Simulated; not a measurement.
# CAsH, BLYP: a self-consistent calculation at fixed positions

Program: an electronic-structure code (development build), plane waves with its own PAW datasets. The system is an isolated atom, molecule or cluster in a periodic box.

## Input

Lengths are in Å, energies in eV and positions fractional. Keys for the starting density, mixing and convergence are left out.

```yaml
crystal:
  lattice:
    - [10.793742, 0.0, 0.0]
    - [0.0, 10.528167, 0.0]
    - [0.0, 0.0, 10.195827]
  atoms:
    - { symbol: C, position: [0.59499294, 0.431869065, 0.552536996], spin: 2.0 }
    - { symbol: As, position: [0.475172271, 0.532679877, 0.5618513], spin: 0.0 }
    - { symbol: H, position: [0.40500706, 0.568130935, 0.4381487], spin: 0.0 }
kpoints:
  mp_grid: { grid: [1, 1, 1], shift: [0.0, 0.0, 0.0] }
magnetization:
  spin_polarized: true
scf:
  occupations: { method: cold, width: 0.0189 }
hamiltonian:
  pseudopotentials: { kind: paw }
  xc: blyp
basis:
  ecutwfc: 420
```

## Result

- Free energy: -5128.9208 eV per cell, -1709.6403 eV per atom (its zero depends on the PAW datasets)
- Energy extrapolated to zero smearing: -5128.9208 eV per cell
- Valence electrons: 20
- k-points at the start of the run: 1
- Spin: collinear, with every site's spin moment under 0.01 μB

Electrons near each atom are the smooth valence density's integral over a sphere (radii in Å: C 1.06, As 1.40, H 0.66). The spheres may overlap, only waves up to 11 Å⁻¹ are summed, and the values aren't ionic charges.

| Atom | Electrons |
|---|---|
| C 1 | 3.53 |
| As 2 | 14.62 |
| H 3 | 0.66 |

Long-wave Fourier components of the smooth valence density, as its integral over the cell times exp(-iG·r), in electrons:

| h k l | d, Å | Re | Im |
|---|---|---|---|
| 1 0 0 | 10.794 | -18.1 | -0.43 |
| 0 1 0 | 10.528 | -18.4 | 1.59 |
| 0 0 1 | 10.196 | -17.8 | 6.41 |
| 1 1 0 | 7.537 | 18.3 | -1.19 |
| 1 -1 0 | 7.537 | 15.2 | 2.34 |
| 1 0 1 | 7.412 | 16.1 | -5.54 |
| 1 0 -1 | 7.412 | 16.2 | 6.29 |
| 0 1 1 | 7.324 | 16.0 | -7.34 |
| 0 1 -1 | 7.324 | 16.8 | 4.52 |
| 1 1 1 | 6.061 | -15.8 | 6.95 |
| 1 1 -1 | 6.061 | -16.8 | -4.83 |
| 1 -1 1 | 6.061 | -14.1 | 3.04 |
| 1 -1 -1 | 6.061 | -13.1 | -7.18 |
| 2 0 0 | 5.397 | 13.8 | 1.54 |

This state isn't known to be the ground state.
